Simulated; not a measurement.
# NaBr6NbCs2, PBE: a self-consistent calculation at fixed positions

Program: an electronic-structure code (development build), plane waves with its own PAW datasets. The cell is a known structure type with other elements put in, then strained and with its atoms displaced. It was generated, and needn't be a real material.

## Input

Lengths are in Å, energies in eV and positions fractional. Keys for the starting density, mixing and convergence are left out.

```yaml
crystal:
  lattice:
    - [0.084538, 5.476313, 5.518084]
    - [5.604182, 0.038508, 5.564114]
    - [5.677932, 5.596092, -0.035241]
  atoms:
    - { symbol: Na, position: [0.505302, 0.510841, 0.500268] }
    - { symbol: Br, position: [0.77995, 0.246624, 0.239617] }
    - { symbol: Br, position: [0.239507, 0.774275, 0.250437] }
    - { symbol: Br, position: [0.271647, 0.765238, 0.747587] }
    - { symbol: Br, position: [0.76954, 0.274618, 0.730566] }
    - { symbol: Br, position: [0.23084, 0.299541, 0.734801] }
    - { symbol: Br, position: [0.764893, 0.773992, 0.231399] }
    - { symbol: Nb, position: [0.028013, 0.984741, 0.01363] }
    - { symbol: Cs, position: [0.243445, 0.269135, 0.252205] }
    - { symbol: Cs, position: [0.762373, 0.785605, 0.734562] }
kpoints:
  mp_grid: { grid: [3, 3, 3], shift: [0.5, 0.0, 0.5] }
magnetization:
  spin_polarized: false
scf:
  occupations: { method: fermi_dirac }
  lower_state_search: "off"
hamiltonian:
  pseudopotentials: { kind: paw }
  xc: pbe
basis:
  ecutwfc: 420
```

## Result

- Free energy: -34092.1113 eV per cell, -3409.2111 eV per atom (its zero depends on the PAW datasets)
- Energy extrapolated to zero smearing: -34091.9372 eV per cell
- Valence electrons: 82
- k-points at the start of the run: 14
- Spin: not polarised

Electrons near each atom are the smooth valence density's integral over a sphere (radii in Å: Na 1.40, Br 1.40, Nb 1.40, Cs 1.40). The spheres may overlap, only waves up to 11 Å⁻¹ are summed, and the values aren't ionic charges.

| Atom | Electrons |
|---|---|
| Na 1 | 8.33 |
| Br 2 | 6.10 |
| Br 3 | 6.16 |
| Br 4 | 6.10 |
| Br 5 | 6.08 |
| Br 6 | 6.08 |
| Br 7 | 6.10 |
| Nb 8 | 11.05 |
| Cs 9 | 6.68 |
| Cs 10 | 6.68 |

Long-wave Fourier components of the smooth valence density, as its integral over the cell times exp(-iG·r), in electrons:

| h k l | d, Å | Re | Im |
|---|---|---|---|
| 0 0 1 | 6.506 | 1.67 | -0.82 |
| 1 1 1 | 6.450 | 3.16 | -0.98 |
| 0 1 0 | 6.392 | 3.14 | 1.49 |
| 1 0 0 | 6.321 | 6.01 | -1.63 |
| 0 1 1 | 5.597 | 16.6 | -1.24 |
| 1 1 0 | 5.558 | 16.7 | -1.02 |
| 1 0 1 | 5.515 | 16.1 | -3.65 |
| 1 1 2 | 3.986 | 16.2 | -2.44 |
| 1 2 1 | 3.948 | 16.2 | -2.46 |
| 0 1 -1 | 3.944 | 16.7 | 3.20 |
| 1 0 -1 | 3.939 | 16.4 | 0.25 |
| 2 1 1 | 3.886 | 15.3 | -5.88 |
| 1 -1 0 | 3.873 | 15.6 | 1.29 |
| 0 1 2 | 3.398 | 0.12 | -0.12 |

This state isn't known to be the ground state.
